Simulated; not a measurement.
# Cd2SrSb2, r2SCAN: a self-consistent calculation at fixed positions

Program: an electronic-structure code (development build), plane waves with its own PAW datasets. The cell is a known structure type with other elements put in, then strained and with its atoms displaced. It was generated, and needn't be a real material.

## Input

Lengths are in Å, energies in eV and positions fractional. Keys for the starting density, mixing and convergence are left out.

```yaml
crystal:
  lattice:
    - [2.422196, 4.122701, 0.020315]
    - [-2.405911, 4.113299, 0.064542]
    - [-0.075834, 0.084006, 8.050668]
  atoms:
    - { symbol: Cd, position: [0.372395, 0.355407, 0.674932] }
    - { symbol: Cd, position: [0.582735, 0.717295, 0.389838] }
    - { symbol: Sr, position: [0.994893, 0.012094, 0.017959] }
    - { symbol: Sb, position: [0.337552, 0.350146, 0.251053] }
    - { symbol: Sb, position: [0.698983, 0.592381, 0.766366] }
kpoints:
  mp_grid: { grid: [4, 4, 3], shift: [0.0, 0.0, 0.0] }
magnetization:
  spin_polarized: false
scf:
  occupations: { method: fermi_dirac }
  lower_state_search: "off"
hamiltonian:
  pseudopotentials: { kind: paw }
  xc: r2scan
basis:
  ecutwfc: 500
```

## Result

- Free energy: -33091.9221 eV per cell, -6618.3844 eV per atom (its zero depends on the PAW datasets)
- Energy extrapolated to zero smearing: -33091.9188 eV per cell
- Valence electrons: 80
- k-points at the start of the run: 26
- Spin: not polarised

Electrons near each atom are the smooth valence density's integral over a sphere (radii in Å: Cd 1.40, Sr 1.40, Sb 1.40). The spheres may overlap, only waves up to 11 Å⁻¹ are summed, and the values aren't ionic charges.

| Atom | Electrons |
|---|---|
| Cd 1 | 18.76 |
| Cd 2 | 18.65 |
| Sr 3 | 8.01 |
| Sb 4 | 13.20 |
| Sb 5 | 13.31 |

Long-wave Fourier components of the smooth valence density, as its integral over the cell times exp(-iG·r), in electrons:

| h k l | d, Å | Re | Im |
|---|---|---|---|
| 0 0 1 | 8.048 | -13.0 | 3.62 |
| 1 0 0 | 4.172 | -28.1 | -2.21 |
| 0 1 0 | 4.157 | -22.8 | -0.40 |
| 1 1 0 | 4.117 | -8.03 | -0.14 |
| 0 0 2 | 4.024 | -22.1 | 3.76 |
| 0 1 1 | 3.734 | 17.4 | -15.4 |
| 1 0 -1 | 3.713 | 24.5 | -0.13 |
| 1 1 1 | 3.697 | 7.06 | 4.74 |
| 1 0 1 | 3.696 | 16.0 | 0.95 |
| 0 1 -1 | 3.654 | 5.28 | 3.64 |
| 1 1 -1 | 3.635 | 12.7 | 1.13 |
| 0 1 2 | 2.930 | -1.21 | 12.0 |
| 1 1 2 | 2.908 | 34.6 | -14.0 |
| 1 0 -2 | 2.905 | 30.4 | 11.6 |

This state isn't known to be the ground state.
